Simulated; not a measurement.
# V2B2Ce, a composed functional: a self-consistent calculation at fixed positions

Program: an electronic-structure code (development build), plane waves with its own PAW datasets. The cell is a known structure type with other elements put in, at an estimated volume. It was generated, and needn't be a real material.

## Input

Lengths are in Å, energies in eV and positions fractional. Keys for the starting density, mixing and convergence are left out.

```yaml
crystal:
  lattice:
    - [3.89109, 0.0, 0.0]
    - [0.0, 3.89109, 0.0]
    - [0.0, 0.0, 5.27815]
  atoms:
    - { symbol: V, position: [0.0, 0.5, 0.5], spin: 2.0 }
    - { symbol: V, position: [0.5, 0.0, 0.5], spin: 2.0 }
    - { symbol: B, position: [0.5, 0.5, 0.24], spin: 0.0 }
    - { symbol: B, position: [0.5, 0.5, 0.76], spin: 0.0 }
    - { symbol: Ce, position: [0.0, 0.0, 0.0], spin: -1.0 }
kpoints:
  mp_grid: { grid: [5, 5, 4], shift: [0, 0, 0] }
magnetization:
  spin_polarized: true
scf:
  occupations: { method: fermi_dirac }
hamiltonian:
  pseudopotentials: { kind: paw }
  xc: { preset: r2scan0, exx: 0.373 }
basis:
  ecutwfc: 500
```

## Result

- Free energy: -12730.2014 eV per cell, -2546.0403 eV per atom (its zero depends on the PAW datasets)
- Energy extrapolated to zero smearing: -12730.1988 eV per cell
- Valence electrons: 44
- k-points at the start of the run: 18
- Spin: collinear
- Total spin moment of the cell: about 1.8 μB

Electrons near each atom are the smooth valence density's integral over a sphere (radii in Å: V 1.40, B 1.15, Ce 1.40). The spheres may overlap, only waves up to 11 Å⁻¹ are summed, and the values aren't ionic charges. The spin moments are the program's own, from other spheres that don't overlap.

| Atom | Electrons | Spin moment, μB |
|---|---|---|
| V 1 | 12.13 | 1.45 |
| V 2 | 12.18 | 1.78 |
| B 3 | 2.61 | -0.33 |
| B 4 | 2.61 | -0.33 |
| Ce 5 | 9.26 | -1.05 |

Long-wave Fourier components of the smooth valence density, as its integral over the cell times exp(-iG·r), in electrons:

| h k l | d, Å | Re | Im |
|---|---|---|---|
| 0 0 1 | 5.278 | -13.2 | 0.00 |
| 0 1 0 | 3.891 | 2.75 | 0.00 |
| 1 0 0 | 3.891 | 2.62 | 0.00 |
| 0 1 1 | 3.132 | 4.62 | 0.00 |
| 0 1 -1 | 3.132 | 4.62 | 0.00 |
| 1 0 1 | 3.132 | 4.69 | 0.00 |
| 1 0 -1 | 3.132 | 4.69 | 0.00 |
| 1 1 0 | 2.751 | -9.22 | 0.00 |
| 1 -1 0 | 2.751 | -9.22 | 0.00 |
| 0 0 2 | 2.639 | 16.1 | 0.00 |
| 1 1 1 | 2.440 | 17.0 | 0.00 |
| 1 1 -1 | 2.440 | 17.0 | 0.00 |
| 1 -1 1 | 2.440 | 17.0 | 0.00 |
| 1 -1 -1 | 2.440 | 17.0 | 0.00 |

This state isn't known to be the ground state. A hybrid can settle in a wrong state on a partly filled d or f shell, so these values are doubtful.
